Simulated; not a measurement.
# Ca2H2I2, r2SCAN: a self-consistent calculation at fixed positions

Program: an electronic-structure code (development build), plane waves with its own PAW datasets. The cell matches entry 9009167 of the Crystallography Open Database, at 1.000 times its volume per atom.

## Input

Lengths are in Å, energies in eV and positions fractional. Keys for the starting density, mixing and convergence are left out.

```yaml
crystal:
  lattice:
    - [4.07051, 0.0, 0.0]
    - [0.0, 4.07051, 0.0]
    - [0.0, 0.0, 8.939924]
  atoms:
    - { symbol: Ca, position: [0.0, 0.5, 0.16] }
    - { symbol: Ca, position: [0.5, 0.0, 0.84] }
    - { symbol: H, position: [0.0, 0.0, 0.0] }
    - { symbol: H, position: [0.5, 0.5, 0.0] }
    - { symbol: I, position: [0.0, 0.5, 0.675] }
    - { symbol: I, position: [0.5, 0.0, 0.325] }
kpoints:
  mp_grid: { grid: [5, 5, 2], shift: [0.5, 0.5, 0.0] }
magnetization:
  spin_polarized: false
scf:
  occupations: { method: fermi_dirac }
  lower_state_search: "off"
hamiltonian:
  pseudopotentials: { kind: paw }
  xc: r2scan
basis:
  ecutwfc: 500
```

## Result

- Free energy: -18738.8084 eV per cell, -3123.1347 eV per atom (its zero depends on the PAW datasets)
- Energy extrapolated to zero smearing: -18738.8084 eV per cell
- Valence electrons: 56
- k-points at the start of the run: 12
- Spin: not polarised

Electrons near each atom are the smooth valence density's integral over a sphere (radii in Å: Ca 1.40, H 0.66, I 1.40). The spheres may overlap, only waves up to 11 Å⁻¹ are summed, and the values aren't ionic charges.

| Atom | Electrons |
|---|---|
| Ca 1 | 8.31 |
| Ca 2 | 8.31 |
| H 3 | 0.64 |
| H 4 | 0.64 |
| I 5 | 15.17 |
| I 6 | 15.17 |

Long-wave Fourier components of the smooth valence density, as its integral over the cell times exp(-iG·r), in electrons:

| h k l | d, Å | Re | Im |
|---|---|---|---|
| 0 0 1 | 8.940 | -2.69 | 0.00 |
| 0 0 2 | 4.470 | -19.7 | 0.00 |
| 0 1 1 | 3.705 | 0.00 | -10.3 |
| 0 1 -1 | 3.705 | 0.00 | 10.3 |
| 1 0 1 | 3.705 | 0.00 | 10.3 |
| 1 0 -1 | 3.705 | 0.00 | -10.3 |
| 0 1 2 | 3.010 | 0.00 | 26.5 |
| 0 1 -2 | 3.010 | 0.00 | -26.5 |
| 1 0 2 | 3.010 | 0.00 | -26.5 |
| 1 0 -2 | 3.010 | 0.00 | 26.5 |
| 0 0 3 | 2.980 | 10.3 | 0.00 |
| 1 1 0 | 2.878 | -28.6 | 0.00 |
| 1 -1 0 | 2.878 | -28.6 | 0.00 |
| 1 1 1 | 2.740 | 4.37 | 0.00 |

This state isn't known to be the ground state.
